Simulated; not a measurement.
# O3N3PHF, r2SCAN: a self-consistent calculation at fixed positions

Program: an electronic-structure code (development build), plane waves with its own PAW datasets. The system is an isolated atom, molecule or cluster in a periodic box.

## Input

Lengths are in Å, energies in eV and positions fractional. Keys for the starting density, mixing and convergence are left out.

```yaml
crystal:
  lattice:
    - [11.208453, 0.0, 0.0]
    - [0.0, 10.024452, 0.0]
    - [0.0, 0.0, 10.610046]
  atoms:
    - { symbol: O, position: [0.608366533, 0.576400655, 0.564337288] }
    - { symbol: "N", position: [0.652796309, 0.447698098, 0.557589167] }
    - { symbol: O, position: [0.611581157, 0.388212369, 0.441257273] }
    - { symbol: "N", position: [0.570423561, 0.502774238, 0.382656543] }
    - { symbol: O, position: [0.569742719, 0.611787631, 0.44937052] }
    - { symbol: "N", position: [0.444794818, 0.464796854, 0.366785985] }
    - { symbol: P, position: [0.347203691, 0.448498152, 0.471454597] }
    - { symbol: H, position: [0.634658324, 0.393504768, 0.633214015] }
    - { symbol: F, position: [0.406497476, 0.455664285, 0.624606237] }
kpoints:
  mp_grid: { grid: [1, 1, 1], shift: [0.0, 0.0, 0.0] }
magnetization:
  spin_polarized: false
scf:
  occupations: { method: fermi_dirac, width: 0.0138 }
  lower_state_search: "off"
hamiltonian:
  pseudopotentials: { kind: paw }
  xc: r2scan
basis:
  ecutwfc: 500
```

## Result

- Free energy: -4429.8494 eV per cell, -492.2055 eV per atom (its zero depends on the PAW datasets)
- Energy extrapolated to zero smearing: -4429.8494 eV per cell
- Valence electrons: 46
- k-points at the start of the run: 1
- Spin: not polarised

Electrons near each atom are the smooth valence density's integral over a sphere (radii in Å: O 0.95, N 1.02, P 1.39, H 0.66, F 0.96). The spheres may overlap, only waves up to 11 Å⁻¹ are summed, and the values aren't ionic charges.

| Atom | Electrons |
|---|---|
| O 1 | 6.03 |
| N 2 | 5.57 |
| O 3 | 5.90 |
| N 4 | 5.85 |
| O 5 | 6.15 |
| N 6 | 5.22 |
| P 7 | 5.54 |
| H 8 | 1.00 |
| F 9 | 6.71 |

Long-wave Fourier components of the smooth valence density, as its integral over the cell times exp(-iG·r), in electrons:

| h k l | d, Å | Re | Im |
|---|---|---|---|
| 1 0 0 | 11.209 | -34.9 | 7.45 |
| 0 0 1 | 10.610 | -37.5 | -2.12 |
| 0 1 0 | 10.024 | -39.7 | -3.66 |
| 1 0 1 | 7.705 | 29.2 | -4.80 |
| 1 0 -1 | 7.705 | 27.1 | -10.2 |
| 1 1 0 | 7.472 | 28.4 | -3.71 |
| 1 -1 0 | 7.472 | 31.9 | -7.34 |
| 0 1 1 | 7.287 | 32.0 | 4.02 |
| 0 1 -1 | 7.287 | 32.0 | 0.98 |
| 1 1 1 | 6.109 | -23.6 | 2.00 |
| 1 1 -1 | 6.109 | -21.8 | 7.49 |
| 1 -1 1 | 6.109 | -26.2 | 5.15 |
| 1 -1 -1 | 6.109 | -24.5 | 8.18 |
| 2 0 0 | 5.604 | 11.3 | -10.7 |

This state isn't known to be the ground state.
